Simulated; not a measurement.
# Sr2Mo2O8, a composed functional: a self-consistent calculation at fixed positions

Program: an electronic-structure code (development build), plane waves with its own PAW datasets. The cell is strained, with displaced atoms. It was generated, and needn't be a real material.

## Input

Lengths are in Å, energies in eV and positions fractional. Keys for the starting density, mixing and convergence are left out.

```yaml
crystal:
  lattice:
    - [-0.009604, 5.618909, 0.041642]
    - [5.517972, -0.009604, 0.016751]
    - [2.735524, 2.758265, -6.209851]
  atoms:
    - { symbol: Sr, position: [0.876915, 0.608126, 0.74753] }
    - { symbol: Sr, position: [0.117054, 0.368823, 0.216607] }
    - { symbol: Mo, position: [0.358887, 0.119415, 0.785276] }
    - { symbol: Mo, position: [0.649635, 0.893484, 0.242144] }
    - { symbol: O, position: [0.147048, 0.287448, 0.93032] }
    - { symbol: O, position: [0.775225, 0.904088, 0.423405] }
    - { symbol: O, position: [0.444341, 0.780285, 0.923338] }
    - { symbol: O, position: [0.321925, 0.665119, 0.412018] }
    - { symbol: O, position: [0.819238, 0.683373, 0.096346] }
    - { symbol: O, position: [0.190353, 0.063124, 0.620786] }
    - { symbol: O, position: [0.544143, 0.159876, 0.091615] }
    - { symbol: O, position: [0.704147, 0.357647, 0.56814] }
kpoints:
  mp_grid: { grid: [4, 4, 3], shift: [0.0, 0.0, 0.0] }
magnetization:
  spin_polarized: false
scf:
  occupations: { method: fermi_dirac }
  lower_state_search: "off"
hamiltonian:
  pseudopotentials: { kind: paw }
  xc: { exchange: r2scan, correlation: pbe }
basis:
  ecutwfc: 500
```

## Result

- Free energy: -21600.7832 eV per cell, -1800.0653 eV per atom (its zero depends on the PAW datasets)
- Energy extrapolated to zero smearing: -21600.7832 eV per cell
- Valence electrons: 96
- k-points at the start of the run: 26
- Spin: not polarised

Electrons near each atom are the smooth valence density's integral over a sphere (radii in Å: Sr 1.40, Mo 1.40, O 0.95). The spheres may overlap, only waves up to 11 Å⁻¹ are summed, and the values aren't ionic charges.

| Atom | Electrons |
|---|---|
| Sr 1 | 7.96 |
| Sr 2 | 8.04 |
| Mo 3 | 13.13 |
| Mo 4 | 13.95 |
| O 5 | 5.81 |
| O 6 | 5.80 |
| O 7 | 5.64 |
| O 8 | 5.63 |
| O 9 | 5.69 |
| O 10 | 5.62 |
| O 11 | 5.82 |
| O 12 | 5.57 |

Long-wave Fourier components of the smooth valence density, as its integral over the cell times exp(-iG·r), in electrons:

| h k l | d, Å | Re | Im |
|---|---|---|---|
| 0 0 1 | 6.238 | 5.01 | -0.76 |
| 1 0 0 | 5.152 | -8.71 | 1.46 |
| 1 0 1 | 5.095 | 11.1 | -2.60 |
| 0 1 0 | 5.058 | 9.55 | 0.63 |
| 0 1 1 | 5.035 | 10.9 | -3.97 |
| 1 -1 0 | 3.944 | 1.67 | 1.29 |
| 1 1 1 | 3.930 | -2.98 | 0.86 |
| 1 0 -1 | 3.367 | -15.6 | -5.26 |
| 1 1 0 | 3.347 | -29.2 | -3.78 |
| 1 -1 -1 | 3.343 | -27.2 | -0.26 |
| 0 1 -1 | 3.331 | -10.5 | -2.57 |
| 1 -1 1 | 3.324 | 26.4 | 1.67 |
| 1 0 2 | 3.319 | 9.61 | -3.56 |
| 0 1 2 | 3.312 | -14.0 | 2.48 |

This state isn't known to be the ground state.
